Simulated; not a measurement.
# PdCl4Hg2, PBE with spin-orbit coupling: a self-consistent calculation at fixed positions

Program: an electronic-structure code (development build), plane waves with its own PAW datasets. The cell is a known structure type with other elements put in, at an estimated volume. It was generated, and needn't be a real material.

## Input

Lengths are in Å, energies in eV and positions fractional. Keys for the starting density, mixing and convergence are left out.

```yaml
crystal:
  lattice:
    - [7.018808, 0.0, 0.0]
    - [0.0, 7.018808, 0.0]
    - [0.0, 0.0, 4.195803]
  atoms:
    - { symbol: Pd, position: [0.0, 0.0, 0.0] }
    - { symbol: Cl, position: [0.2278, 0.2278, 0.0] }
    - { symbol: Cl, position: [0.7722, 0.2278, 0.0] }
    - { symbol: Cl, position: [0.7722, 0.7722, 0.0] }
    - { symbol: Cl, position: [0.2278, 0.7722, 0.0] }
    - { symbol: Hg, position: [0.0, 0.5, 0.5] }
    - { symbol: Hg, position: [0.5, 0.0, 0.5] }
kpoints:
  mp_grid: { grid: [3, 3, 4], shift: [0.5, 0.5, 0.0] }
magnetization:
  noncollinear: true
  spin_orbit: true
scf:
  occupations: { method: fermi_dirac }
hamiltonian:
  pseudopotentials: { kind: paw_fr }
  xc: pbe
basis:
  ecutwfc: 420
```

## Result

- Free energy: -39002.9946 eV per cell, -5571.8564 eV per atom (its zero depends on the PAW datasets)
- Energy extrapolated to zero smearing: -39002.9096 eV per cell
- Valence electrons: 86
- k-points at the start of the run: 9
- Spin: spinor wavefunctions, with every site's spin moment under 0.01 μB

Electrons near each atom are the smooth valence density's integral over a sphere (radii in Å: Pd 1.40, Cl 1.28, Hg 1.40). The spheres may overlap, only waves up to 11 Å⁻¹ are summed, and the values aren't ionic charges.

| Atom | Electrons |
|---|---|
| Pd 1 | 17.51 |
| Cl 2 | 6.18 |
| Cl 3 | 6.18 |
| Cl 4 | 6.18 |
| Cl 5 | 6.18 |
| Hg 6 | 18.33 |
| Hg 7 | 18.33 |

Long-wave Fourier components of the smooth valence density, as its integral over the cell times exp(-iG·r), in electrons:

| h k l | d, Å | Re | Im |
|---|---|---|---|
| 0 1 0 | 7.019 | 19.8 | 0.00 |
| 1 0 0 | 7.019 | 19.8 | 0.00 |
| 1 1 0 | 4.963 | -17.6 | 0.00 |
| 1 -1 0 | 4.963 | -17.6 | 0.00 |
| 0 0 1 | 4.196 | 2.79 | 0.00 |
| 0 1 1 | 3.601 | 15.4 | 0.00 |
| 0 1 -1 | 3.601 | 15.4 | 0.00 |
| 1 0 1 | 3.601 | 15.4 | 0.00 |
| 1 0 -1 | 3.601 | 15.4 | 0.00 |
| 0 2 0 | 3.509 | 24.7 | 0.00 |
| 2 0 0 | 3.509 | 24.7 | 0.00 |
| 1 1 1 | 3.204 | 38.6 | 0.00 |
| 1 1 -1 | 3.204 | 38.6 | 0.00 |
| 1 -1 1 | 3.204 | 38.6 | 0.00 |

This state isn't known to be the ground state.
